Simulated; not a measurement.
# B8Co12Hf3, r2SCAN: a self-consistent calculation at fixed positions

Program: an electronic-structure code (development build), plane waves with its own PAW datasets. The cell is a crystal's, with a point defect. It was generated, and needn't be a real material.

## Input

Lengths are in Å, energies in eV and positions fractional. Keys for the starting density, mixing and convergence are left out.

```yaml
crystal:
  lattice:
    - [7.111702, 4.157324, -3.094983]
    - [-2.423851, 4.183015, 3.003036]
    - [2.414321, -4.244111, 3.079791]
  atoms:
    - { symbol: B, position: [0.150722, 0.832856, 0.33079], spin: 0.0 }
    - { symbol: B, position: [0.184818, 0.326478, 0.830369], spin: 0.0 }
    - { symbol: B, position: [0.660458, 0.312761, 0.339726], spin: 0.0 }
    - { symbol: B, position: [0.684419, 0.826631, 0.837675], spin: 0.0 }
    - { symbol: B, position: [0.315404, 0.185096, 0.162304], spin: 0.0 }
    - { symbol: B, position: [0.320838, 0.643307, 0.643876], spin: 0.0 }
    - { symbol: B, position: [0.826485, 0.662594, 0.171485], spin: 0.0 }
    - { symbol: B, position: [0.842241, 0.187644, 0.657963], spin: 0.0 }
    - { symbol: Co, position: [0.234384, 0.761498, 0.015994], spin: 3.0 }
    - { symbol: Co, position: [0.262045, 0.296993, 0.51278], spin: 3.0 }
    - { symbol: Co, position: [0.755608, 0.260327, 0.019755], spin: 3.0 }
    - { symbol: Co, position: [0.755024, 0.765857, 0.526327], spin: 3.0 }
    - { symbol: Co, position: [0.255295, 0.515553, 0.235275], spin: 3.0 }
    - { symbol: Co, position: [0.230455, 0.962633, 0.733375], spin: 3.0 }
    - { symbol: Co, position: [0.769149, 0.015679, 0.257321], spin: 3.0 }
    - { symbol: Co, position: [0.758481, 0.498068, 0.742554], spin: 3.0 }
    - { symbol: Co, position: [0.016725, 0.554924, 0.039944], spin: 3.0 }
    - { symbol: Co, position: [0.011371, 0.00877, 0.513118], spin: 3.0 }
    - { symbol: Co, position: [0.504222, 0.978571, 0.995433], spin: 3.0 }
    - { symbol: Co, position: [0.496462, 0.487186, 0.506518], spin: 3.0 }
    - { symbol: Hf, position: [0.98378, 0.982461, 0.978384], spin: 0.0 }
    - { symbol: Hf, position: [0.494693, 0.4656, 0.988881], spin: 0.0 }
    - { symbol: Hf, position: [0.496295, 0.002922, 0.516461], spin: 0.0 }
kpoints:
  mp_grid: { grid: [3, 4, 4], shift: [0.0, 0.0, 0.5] }
magnetization:
  spin_polarized: true
scf:
  occupations: { method: cold, width: 0.0377 }
hamiltonian:
  pseudopotentials: { kind: paw }
  xc: r2scan
basis:
  ecutwfc: 500
```

## Result

- Free energy: -110032.6143 eV per cell, -4784.0267 eV per atom (its zero depends on the PAW datasets)
- Energy extrapolated to zero smearing: -110032.6149 eV per cell
- Valence electrons: 306
- k-points at the start of the run: 24
- Spin: collinear

Electrons near each atom are the smooth valence density's integral over a sphere (radii in Å: B 1.15, Co 1.39, Hf 1.40). The spheres may overlap, only waves up to 11 Å⁻¹ are summed, and the values aren't ionic charges. The spin moments are the program's own, from other spheres that don't overlap.

| Atom | Electrons | Spin moment, μB |
|---|---|---|
| B 1 | 3.64 | -0.03 |
| B 2 | 3.13 | -0.01 |
| B 3 | 3.11 | -0.01 |
| B 4 | 3.23 | -0.01 |
| B 5 | 3.12 | -0.01 |
| B 6 | 3.47 | -0.01 |
| B 7 | 3.08 | -0.02 |
| B 8 | 3.06 | -0.01 |
| Co 9 | 17.62 | 0.62 |
| Co 10 | 17.87 | 0.07 |
| Co 11 | 17.41 | 0.49 |
| Co 12 | 17.49 | 0.41 |
| Co 13 | 17.79 | -0.09 |
| Co 14 | 17.56 | 0.41 |
| Co 15 | 17.62 | 0.17 |
| Co 16 | 17.70 | 0.00 |
| Co 17 | 17.80 | 0.70 |
| Co 18 | 17.64 | 0.82 |
| Co 19 | 17.33 | 0.43 |
| Co 20 | 17.72 | 0.21 |
| Hf 21 | 24.06 | -0.06 |
| Hf 22 | 23.96 | -0.04 |
| Hf 23 | 23.91 | -0.05 |

Long-wave Fourier components of the smooth valence density, as its integral over the cell times exp(-iG·r), in electrons:

| h k l | d, Å | Re | Im |
|---|---|---|---|
| 1 0 0 | 8.218 | -18.2 | -1.77 |
| 1 0 -1 | 4.970 | 24.8 | 4.53 |
| 0 0 1 | 4.932 | 19.3 | 5.39 |
| 1 -1 0 | 4.899 | 19.6 | -6.04 |
| 0 1 0 | 4.876 | 19.1 | 5.69 |
| 0 1 -1 | 4.858 | -16.4 | -0.59 |
| 1 1 -1 | 4.191 | -3.68 | 9.67 |
| 1 -1 1 | 4.173 | -2.13 | 4.51 |
| 2 0 0 | 4.109 | -4.00 | 4.89 |
| 2 0 -1 | 3.794 | 15.7 | -6.36 |
| 2 -1 0 | 3.756 | 17.4 | 0.07 |
| 1 0 1 | 3.743 | 19.4 | -1.92 |
| 1 1 0 | 3.725 | 29.8 | 20.2 |
| 2 1 -1 | 3.145 | -26.1 | 5.54 |

This state isn't known to be the ground state.
